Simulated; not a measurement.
# As, PBE: a self-consistent calculation at fixed positions

Program: an electronic-structure code (development build), plane waves with its own PAW datasets. The system is an isolated atom, molecule or cluster in a periodic box.

## Input

Lengths are in Å, energies in eV and positions fractional. Keys for the starting density, mixing and convergence are left out.

```yaml
crystal:
  lattice:
    - [10.427221, 0.0, 0.0]
    - [0.0, 10.427221, 0.0]
    - [0.0, 0.0, 10.427221]
  atoms:
    - { symbol: As, position: [0.5, 0.5, 0.5], spin: 3.0 }
kpoints:
  mp_grid: { grid: [1, 1, 1], shift: [0.0, 0.0, 0.0] }
magnetization:
  spin_polarized: true
scf:
  occupations: { method: fermi_dirac }
hamiltonian:
  pseudopotentials: { kind: paw }
  xc: pbe
basis:
  ecutwfc: 420
```

## Result

- Free energy: -4853.1679 eV per cell, -4853.1679 eV per atom (its zero depends on the PAW datasets)
- Energy extrapolated to zero smearing: -4853.1679 eV per cell
- Valence electrons: 15
- k-points at the start of the run: 1
- Spin: collinear
- Total spin moment of the cell: about 3.0 μB

Electrons near each atom are the smooth valence density's integral over a sphere (radii in Å: As 1.40). The spheres may overlap, only waves up to 11 Å⁻¹ are summed, and the values aren't ionic charges. The spin moments are the program's own, from other spheres that don't overlap.

| Atom | Electrons | Spin moment, μB |
|---|---|---|
| As 1 | 13.47 | 3.00 |

Long-wave Fourier components of the smooth valence density, as its integral over the cell times exp(-iG·r), in electrons:

| h k l | d, Å | Re | Im |
|---|---|---|---|
| 0 0 1 | 10.427 | -14.4 | 0.00 |
| 0 1 0 | 10.427 | -14.4 | 0.00 |
| 1 0 0 | 10.427 | -14.4 | 0.00 |
| 0 1 1 | 7.373 | 13.8 | 0.00 |
| 0 1 -1 | 7.373 | 13.8 | 0.00 |
| 1 0 1 | 7.373 | 13.8 | 0.00 |
| 1 0 -1 | 7.373 | 13.8 | 0.00 |
| 1 1 0 | 7.373 | 13.8 | 0.00 |
| 1 -1 0 | 7.373 | 13.8 | 0.00 |
| 1 1 1 | 6.020 | -13.3 | 0.00 |
| 1 1 -1 | 6.020 | -13.3 | 0.00 |
| 1 -1 1 | 6.020 | -13.3 | 0.00 |
| 1 -1 -1 | 6.020 | -13.3 | 0.00 |
| 0 0 2 | 5.214 | 12.8 | 0.00 |

This state isn't known to be the ground state.
